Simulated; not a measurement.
# Sb2K2Zn2, PBE: a self-consistent calculation at fixed positions

Program: an electronic-structure code (development build), plane waves with its own PAW datasets. The cell is a crystal's, with a point defect. It was generated, and needn't be a real material.

## Input

Lengths are in Å, energies in eV and positions fractional. Keys for the starting density, mixing and convergence are left out.

```yaml
crystal:
  lattice:
    - [4.613662, -0.074237, -0.010225]
    - [-2.371123, 3.949232, -0.018577]
    - [-0.023649, -0.063265, 10.325026]
  atoms:
    - { symbol: Sb, position: [0.985832, 0.998831, 0.001271] }
    - { symbol: K, position: [0.974902, 0.980719, 0.498024] }
    - { symbol: Zn, position: [0.347213, 0.662294, 0.749512] }
    - { symbol: Zn, position: [0.667237, 0.328138, 0.253196] }
    - { symbol: K, position: [0.33255, 0.666987, 0.252901] }
    - { symbol: Sb, position: [0.676735, 0.337771, 0.750033] }
kpoints:
  mp_grid: { grid: [5, 5, 2], shift: [0.5, 0.0, 0.5] }
magnetization:
  spin_polarized: false
scf:
  occupations: { method: fermi_dirac }
  lower_state_search: "off"
hamiltonian:
  pseudopotentials: { kind: paw }
  xc: pbe
basis:
  ecutwfc: 420
```

## Result

- Free energy: -22680.2552 eV per cell, -3780.0425 eV per atom (its zero depends on the PAW datasets)
- Energy extrapolated to zero smearing: -22680.1764 eV per cell
- Valence electrons: 72
- k-points at the start of the run: 25
- Spin: not polarised

Electrons near each atom are the smooth valence density's integral over a sphere (radii in Å: Sb 1.40, K 1.40, Zn 1.40). The spheres may overlap, only waves up to 11 Å⁻¹ are summed, and the values aren't ionic charges.

| Atom | Electrons |
|---|---|
| Sb 1 | 12.84 |
| K 2 | 7.85 |
| Zn 3 | 11.18 |
| Zn 4 | 11.09 |
| K 5 | 8.03 |
| Sb 6 | 13.13 |

Long-wave Fourier components of the smooth valence density, as the integral over the cell of the density times exp(-iG·r), in electrons:

| h k l | d, Å | Re | Im |
|---|---|---|---|
| 0 0 1 | 10.324 | 5.48 | 5.62 |
| 0 0 2 | 5.162 | -21.0 | 0.47 |
| 1 -1 0 | 4.030 | -0.89 | -2.25 |
| 1 0 0 | 3.917 | -1.35 | 6.84 |
| 0 1 0 | 3.910 | -1.42 | -3.46 |
| 1 -1 1 | 3.757 | 2.01 | -0.70 |
| 1 -1 -1 | 3.752 | 7.17 | 2.20 |
| 1 0 -1 | 3.675 | 3.18 | 2.40 |
| 0 1 -1 | 3.672 | 6.90 | 2.61 |
| 1 0 1 | 3.650 | 6.01 | -2.68 |
| 0 1 1 | 3.642 | 2.28 | -3.61 |
| 0 0 3 | 3.442 | 5.27 | -4.65 |
| 1 -1 2 | 3.180 | 30.4 | 3.32 |
| 1 -1 -2 | 3.174 | 29.8 | 3.89 |

This state isn't known to be the ground state.
